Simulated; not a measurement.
# ClBr2, r2SCAN with spin-orbit coupling: a self-consistent calculation at fixed positions

Program: an electronic-structure code (development build), plane waves with its own PAW datasets. The cell is a known structure type with other elements put in, then strained and with its atoms displaced. It was generated, and needn't be a real material.

## Input

Lengths are in Å, energies in eV and positions fractional. Keys for the starting density, mixing and convergence are left out.

```yaml
crystal:
  lattice:
    - [4.132647, 0.009862, 0.015897]
    - [-2.057783, 3.510257, 0.056502]
    - [0.026227, 0.122779, 6.741459]
  atoms:
    - { symbol: Cl, position: [0.023365, 0.984819, 0.991339] }
    - { symbol: Br, position: [0.332381, 0.669916, 0.247992] }
    - { symbol: Br, position: [0.66074, 0.309709, 0.740091] }
kpoints:
  mp_grid: { grid: [5, 5, 3], shift: [0.0, 0.0, 0.0] }
magnetization:
  noncollinear: true
  spin_orbit: true
scf:
  occupations: { method: fermi_dirac }
hamiltonian:
  pseudopotentials: { kind: paw_fr }
  xc: r2scan
basis:
  ecutwfc: 500
```

## Result

- Free energy: -6659.9202 eV per cell, -2219.9734 eV per atom (its zero depends on the PAW datasets)
- Energy extrapolated to zero smearing: -6659.8104 eV per cell
- Valence electrons: 21
- k-points at the start of the run: 38
- Spin: spinor wavefunctions, with every site's spin moment under 0.01 μB

Electrons near each atom are the smooth valence density's integral over a sphere (radii in Å: Cl 1.28, Br 1.40). The spheres may overlap, only waves up to 11 Å⁻¹ are summed, and the values aren't ionic charges.

| Atom | Electrons |
|---|---|
| Cl 1 | 5.91 |
| Br 2 | 5.78 |
| Br 3 | 5.78 |

Long-wave Fourier components of the smooth valence density, as its integral over the cell times exp(-iG·r), in electrons:

| h k l | d, Å | Re | Im |
|---|---|---|---|
| 0 0 1 | 6.738 | 5.71 | 0.31 |
| 1 0 0 | 3.569 | 0.36 | -0.67 |
| 1 -1 0 | 3.555 | -0.04 | -0.80 |
| 0 1 0 | 3.513 | 1.07 | 0.19 |
| 0 0 2 | 3.369 | -2.82 | -0.08 |
| 1 0 1 | 3.187 | -1.56 | -0.65 |
| 0 1 1 | 3.163 | 9.02 | 1.09 |
| 1 -1 -1 | 3.160 | -1.47 | -0.66 |
| 1 -1 1 | 3.129 | 8.62 | -0.67 |
| 1 0 -1 | 3.122 | 8.73 | -0.77 |
| 0 1 -1 | 3.070 | -1.70 | 0.01 |
| 1 0 2 | 2.481 | 4.40 | 0.12 |
| 0 1 2 | 2.477 | 3.67 | 0.68 |
| 1 -1 -2 | 2.460 | 4.30 | -1.04 |

A later search on this cell and these settings reached a lower state, so the state above isn't the ground state.
